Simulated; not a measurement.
# C6Al4Zr3, PBE: a self-consistent calculation at fixed positions

Program: an electronic-structure code (development build), plane waves with its own PAW datasets. The cell is a slab in vacuum. It was generated, and needn't be a real material.

## Input

Lengths are in Å, energies in eV and positions fractional. Keys for the starting density, mixing and convergence are left out.

```yaml
crystal:
  lattice:
    - [3.315573, 0.0, 0.0]
    - [1.652502, 2.782479, 0.0]
    - [0.0, 0.0, 31.66771789]
  atoms:
    - { symbol: C, position: [0.941287, 0.706395, 0.4718383] }
    - { symbol: Al, position: [0.530749, 0.50621, 0.26841214] }
    - { symbol: C, position: [0.332952, 0.944687, 0.55884092] }
    - { symbol: Zr, position: [0.885522, 0.793336, 0.34420153] }
    - { symbol: C, position: [0.217969, 0.137331, 0.29593773] }
    - { symbol: Al, position: [0.355846, 0.911265, 0.65144505] }
    - { symbol: C, position: [0.57878, 0.405925, 0.383166] }
    - { symbol: C, position: [0.407921, 0.84499, 0.73158786] }
    - { symbol: Al, position: [0.998909, 0.625134, 0.58740936] }
    - { symbol: C, position: [0.038523, 0.580263, 0.6507885] }
    - { symbol: Al, position: [0.088141, 0.52962, 0.71418436] }
    - { symbol: Zr, position: [0.270521, 0.079539, 0.42575865] }
    - { symbol: Zr, position: [0.662256, 0.331555, 0.51446809] }
kpoints:
  mp_grid: { grid: [6, 6, 1], shift: [0.5, 0.5, 0.0] }
magnetization:
  spin_polarized: false
scf:
  occupations: { method: fermi_dirac, width: 0.1264 }
  lower_state_search: "off"
hamiltonian:
  pseudopotentials: { kind: paw }
  xc: pbe
efield:
  axis: 3
  dipole_correction: true
basis:
  ecutwfc: 420
```

## Result

- Free energy: -16208.2665 eV per cell, -1246.7897 eV per atom (its zero depends on the PAW datasets)
- Energy extrapolated to zero smearing: -16208.1194 eV per cell
- Valence electrons: 72
- k-points at the start of the run: 18
- Spin: not polarised

Electrons near each atom are the smooth valence density's integral over a sphere (radii in Å: C 1.06, Al 1.40, Zr 1.40). The spheres may overlap, only waves up to 11 Å⁻¹ are summed, and the values aren't ionic charges.

| Atom | Electrons |
|---|---|
| C 1 | 3.85 |
| Al 2 | 2.41 |
| C 3 | 3.95 |
| Zr 4 | 10.42 |
| C 5 | 3.87 |
| Al 6 | 3.31 |
| C 7 | 3.99 |
| C 8 | 3.71 |
| Al 9 | 2.83 |
| C 10 | 4.24 |
| Al 11 | 3.09 |
| Zr 12 | 10.34 |
| Zr 13 | 10.37 |

Long-wave Fourier components of the smooth valence density, as its integral over the cell times exp(-iG·r), in electrons:

| h k l | d, Å | Re | Im |
|---|---|---|---|
| 0 0 1 | 31.668 | -48.9 | -8.81 |
| 0 0 2 | 15.834 | 7.67 | 12.4 |
| 0 0 3 | 10.556 | 8.67 | -8.19 |
| 0 0 4 | 7.917 | 0.95 | -0.74 |
| 0 0 5 | 6.333 | -8.90 | 6.33 |
| 0 0 6 | 5.278 | 5.13 | -4.55 |
| 0 0 7 | 4.524 | -0.77 | 1.18 |
| 0 0 8 | 3.958 | 0.66 | -3.25 |
| 0 0 9 | 3.519 | 1.24 | 8.09 |
| 0 0 10 | 3.167 | -4.93 | -8.23 |
| 0 0 11 | 2.879 | 2.89 | 3.87 |
| 1 0 0 | 2.851 | 0.58 | -1.82 |
| 1 1 0 | 2.846 | -3.13 | -1.90 |
| 1 0 1 | 2.839 | 1.94 | -2.81 |

This state isn't known to be the ground state.
